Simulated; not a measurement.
# Mn18S12K6, r2SCAN: a self-consistent calculation at fixed positions

Program: an electronic-structure code (development build), plane waves with its own PAW datasets. The cell is a slab in vacuum. It was generated, and needn't be a real material.

## Input

Lengths are in Å, energies in eV and positions fractional. Keys for the starting density, mixing and convergence are left out.

```yaml
crystal:
  lattice:
    - [3.963208, 0.0, 0.0]
    - [-0.027976, -8.16227, 0.0]
    - [0.0, 0.0, 35.88872131]
  atoms:
    - { symbol: Mn, position: [0.693713, 0.816746, 0.33658039] }
    - { symbol: Mn, position: [0.300963, 0.16883, 0.52322973] }
    - { symbol: Mn, position: [0.692383, 0.560261, 0.71242484] }
    - { symbol: Mn, position: [0.789248, 0.543359, 0.28275219] }
    - { symbol: Mn, position: [0.210895, 0.919606, 0.48358852] }
    - { symbol: Mn, position: [0.738464, 0.280432, 0.66543414] }
    - { symbol: S, position: [0.708644, 0.641301, 0.38168038] }
    - { symbol: S, position: [0.201377, 0.034771, 0.57272101] }
    - { symbol: S, position: [0.754486, 0.358356, 0.76315679] }
    - { symbol: S, position: [0.719903, 0.710172, 0.23684321] }
    - { symbol: S, position: [0.23704, 0.098437, 0.42916635] }
    - { symbol: S, position: [0.749888, 0.455779, 0.62813957] }
    - { symbol: Mn, position: [0.242437, 0.914525, 0.37549042] }
    - { symbol: Mn, position: [0.746939, 0.283849, 0.56955199] }
    - { symbol: Mn, position: [0.169843, 0.650376, 0.75630508] }
    - { symbol: Mn, position: [0.199684, 0.446115, 0.23805711] }
    - { symbol: Mn, position: [0.761645, 0.849312, 0.42919312] }
    - { symbol: Mn, position: [0.252977, 0.205436, 0.62496469] }
    - { symbol: K, position: [0.741222, 0.241618, 0.35873426] }
    - { symbol: K, position: [0.216739, 0.574424, 0.55256828] }
    - { symbol: K, position: [0.688642, 0.964786, 0.7433571] }
    - { symbol: K, position: [0.779612, 0.148271, 0.26031472] }
    - { symbol: K, position: [0.227754, 0.499807, 0.44755387] }
    - { symbol: K, position: [0.716365, 0.852834, 0.64360403] }
    - { symbol: Mn, position: [0.251243, 0.606368, 0.351317] }
    - { symbol: Mn, position: [0.702858, 0.998799, 0.54373886] }
    - { symbol: Mn, position: [0.13721, 0.318664, 0.72825154] }
    - { symbol: Mn, position: [0.239986, 0.757196, 0.27527806] }
    - { symbol: Mn, position: [0.714456, 0.112123, 0.46653286] }
    - { symbol: Mn, position: [0.213372, 0.484606, 0.65889782] }
    - { symbol: S, position: [0.231767, 0.940653, 0.31864797] }
    - { symbol: S, position: [0.69864, 0.304019, 0.51115934] }
    - { symbol: S, position: [0.199027, 0.702958, 0.69889793] }
    - { symbol: S, position: [0.20534, 0.387303, 0.30029726] }
    - { symbol: S, position: [0.730328, 0.759352, 0.48814043] }
    - { symbol: S, position: [0.205775, 0.174787, 0.68389946] }
kpoints:
  mp_grid: { grid: [5, 3, 1], shift: [0.0, 0.5, 0.0] }
magnetization:
  spin_polarized: false
scf:
  occupations: { method: fermi_dirac }
  lower_state_search: "off"
hamiltonian:
  pseudopotentials: { kind: paw }
  xc: r2scan
efield:
  axis: 3
  dipole_correction: true
  amplitude: -0.119
basis:
  ecutwfc: 500
```

## Result

- Free energy: -90382.7162 eV per cell, -2510.6310 eV per atom (its zero depends on the PAW datasets)
- Energy extrapolated to zero smearing: -90381.7383 eV per cell
- Valence electrons: 396
- k-points at the start of the run: 8
- Spin: not polarised

Electrons near each atom are the smooth valence density's integral over a sphere (radii in Å: Mn 1.40, S 1.32, K 1.40). The spheres may overlap, only waves up to 11 Å⁻¹ are summed, and the values aren't ionic charges.

| Atom | Electrons |
|---|---|
| Mn 1 | 14.99 |
| Mn 2 | 15.49 |
| Mn 3 | 14.60 |
| Mn 4 | 14.88 |
| Mn 5 | 14.63 |
| Mn 6 | 15.44 |
| S 7 | 5.69 |
| S 8 | 5.73 |
| S 9 | 5.51 |
| S 10 | 5.40 |
| S 11 | 5.42 |
| S 12 | 5.90 |
| Mn 13 | 14.82 |
| Mn 14 | 14.67 |
| Mn 15 | 14.42 |
| Mn 16 | 14.24 |
| Mn 17 | 14.49 |
| Mn 18 | 14.77 |
| K 19 | 7.87 |
| K 20 | 7.86 |
| K 21 | 7.86 |
| K 22 | 7.88 |
| K 23 | 7.85 |
| K 24 | 7.87 |
| Mn 25 | 14.64 |
| Mn 26 | 14.80 |
| Mn 27 | 15.20 |
| Mn 28 | 14.61 |
| Mn 29 | 14.75 |
| Mn 30 | 14.93 |
| S 31 | 5.86 |
| S 32 | 5.98 |
| S 33 | 5.71 |
| S 34 | 5.54 |
| S 35 | 5.47 |
| S 36 | 6.02 |

Long-wave Fourier components of the smooth valence density, as its integral over the cell times exp(-iG·r), in electrons:

| h k l | d, Å | Re | Im |
|---|---|---|---|
| 0 0 1 | 35.889 | -216 | 2.59 |
| 0 0 2 | 17.944 | -52.3 | -2.64 |
| 0 0 3 | 11.963 | 67.7 | -0.86 |
| 0 0 4 | 8.972 | 54.3 | 2.24 |
| 0 1 0 | 8.162 | -10.9 | -3.88 |
| 0 1 1 | 7.959 | 23.1 | -2.12 |
| 0 1 -1 | 7.959 | -90.9 | 31.3 |
| 0 1 2 | 7.430 | 15.4 | -2.48 |
| 0 1 -2 | 7.430 | 154 | -50.9 |
| 0 0 5 | 7.178 | -57.1 | 3.77 |
| 0 1 3 | 6.742 | -14.8 | 5.06 |
| 0 1 -3 | 6.742 | -83.2 | 28.6 |
| 0 1 4 | 6.038 | -3.74 | -8.36 |
| 0 1 -4 | 6.038 | -17.0 | 10.2 |

This state isn't known to be the ground state.
